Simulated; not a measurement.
# K, PBE: a self-consistent calculation at fixed positions

Program: an electronic-structure code (development build), plane waves with its own PAW datasets. The system is an isolated atom, molecule or cluster in a periodic box.

## Input

Lengths are in Å, energies in eV and positions fractional. Keys for the starting density, mixing and convergence are left out.

```yaml
crystal:
  lattice:
    - [7.249233, 0.0, 0.0]
    - [0.0, 5.655308, 0.0]
    - [0.0, 0.0, 9.281163]
  atoms:
    - { symbol: K, position: [0.963542, 0.207458, 0.445148] }
kpoints:
  mp_grid: { grid: [1, 1, 1], shift: [0.0, 0.0, 0.0] }
magnetization:
  spin_polarized: false
scf:
  occupations: { method: fermi_dirac }
  lower_state_search: "off"
hamiltonian:
  pseudopotentials: { kind: paw }
  xc: pbe
basis:
  ecutwfc: 420
```

## Result

- Free energy: -1537.5910 eV per cell, -1537.5910 eV per atom (its zero depends on the PAW datasets)
- Energy extrapolated to zero smearing: -1537.5217 eV per cell
- Valence electrons: 9
- k-points at the start of the run: 1
- Spin: not polarised

Electrons near each atom are the smooth valence density's integral over a sphere (radii in Å: K 1.40). The spheres may overlap, only waves up to 11 Å⁻¹ are summed, and the values aren't ionic charges.

| Atom | Electrons |
|---|---|
| K 1 | 7.77 |

Long-wave Fourier components of the smooth valence density, as its integral over the cell times exp(-iG·r), in electrons:

| h k l | d, Å | Re | Im |
|---|---|---|---|
| 0 0 1 | 9.281 | -7.68 | -2.76 |
| 1 0 0 | 7.249 | 7.45 | 1.74 |
| 1 0 1 | 5.713 | -6.04 | -3.90 |
| 1 0 -1 | 5.713 | -7.14 | 0.83 |
| 0 1 0 | 5.655 | 1.86 | -6.78 |
| 0 1 1 | 4.829 | -3.84 | 5.47 |
| 0 1 -1 | 4.829 | 0.52 | 6.67 |
| 0 0 2 | 4.641 | 5.18 | 4.27 |
| 1 1 0 | 4.459 | 3.08 | -5.69 |
| 1 -1 0 | 4.459 | 0.25 | 6.46 |
| 1 1 1 | 4.019 | -4.60 | 4.11 |
| 1 1 -1 | 4.019 | -0.93 | 6.09 |
| 1 -1 1 | 4.019 | 1.86 | -5.88 |
| 1 -1 -1 | 4.019 | -2.30 | -5.72 |

This state isn't known to be the ground state.
